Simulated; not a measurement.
# Eu6MoSb2, PBE: a self-consistent calculation at fixed positions

Program: an electronic-structure code (development build), plane waves with its own PAW datasets. The cell is a known structure type with other elements put in, then strained and with its atoms displaced. It was generated, and needn't be a real material.

## Input

Lengths are in Å, energies in eV and positions fractional. Keys for the starting density, mixing and convergence are left out.

```yaml
crystal:
  lattice:
    - [4.386695, 7.52384, 0.065079]
    - [-4.192272, 7.41159, 0.125963]
    - [-0.03271, 0.059257, 4.668919]
  atoms:
    - { symbol: Eu, position: [0.220836, 0.749352, 0.010333] }
    - { symbol: Eu, position: [0.737778, 0.020487, 0.987117] }
    - { symbol: Eu, position: [0.983248, 0.250778, 0.975756] }
    - { symbol: Mo, position: [0.980202, 0.999785, 0.515158] }
    - { symbol: Eu, position: [0.592813, 0.420564, 0.564719] }
    - { symbol: Eu, position: [0.396766, 0.980447, 0.54703] }
    - { symbol: Eu, position: [0.016116, 0.582683, 0.497855] }
    - { symbol: Sb, position: [0.367884, 0.323239, 0.041043] }
    - { symbol: Sb, position: [0.690197, 0.664175, 0.014563] }
kpoints:
  mp_grid: { grid: [3, 3, 4], shift: [0.0, 0.5, 0.5] }
magnetization:
  spin_polarized: false
scf:
  occupations: { method: fermi_dirac }
  lower_state_search: "off"
hamiltonian:
  pseudopotentials: { kind: paw }
  xc: pbe
basis:
  ecutwfc: 420
```

## Result

- Free energy: -70487.0039 eV per cell, -7831.8893 eV per atom (its zero depends on the PAW datasets)
- Energy extrapolated to zero smearing: -70484.4598 eV per cell
- Valence electrons: 146
- k-points at the start of the run: 18
- Spin: not polarised

Electrons near each atom are the smooth valence density's integral over a sphere (radii in Å: Eu 1.40, Mo 1.40, Sb 1.40). The spheres may overlap, only waves up to 11 Å⁻¹ are summed, and the values aren't ionic charges.

| Atom | Electrons |
|---|---|
| Eu 1 | 14.77 |
| Eu 2 | 14.81 |
| Eu 3 | 14.77 |
| Mo 4 | 12.44 |
| Eu 5 | 14.70 |
| Eu 6 | 14.66 |
| Eu 7 | 14.68 |
| Sb 8 | 13.19 |
| Sb 9 | 13.16 |

Long-wave Fourier components of the smooth valence density, as its integral over the cell times exp(-iG·r), in electrons:

| h k l | d, Å | Re | Im |
|---|---|---|---|
| 1 0 0 | 7.522 | 5.52 | 3.71 |
| 1 1 0 | 7.464 | 8.57 | 3.39 |
| 0 1 0 | 7.353 | 3.18 | -0.32 |
| 0 0 1 | 4.667 | 13.9 | 7.85 |
| 2 1 0 | 4.354 | 9.17 | -0.66 |
| 1 -1 0 | 4.288 | 0.11 | -3.73 |
| 1 2 0 | 4.255 | 6.52 | -3.78 |
| 1 1 1 | 4.004 | 5.75 | 8.74 |
| 0 1 1 | 3.986 | 3.12 | -0.53 |
| 1 0 1 | 3.966 | -5.28 | 2.51 |
| 1 0 -1 | 3.966 | 2.06 | 6.64 |
| 1 1 -1 | 3.912 | -5.34 | -0.11 |
| 0 1 -1 | 3.896 | -2.72 | -6.65 |
| 2 0 0 | 3.761 | 8.44 | 0.36 |

This state isn't known to be the ground state.
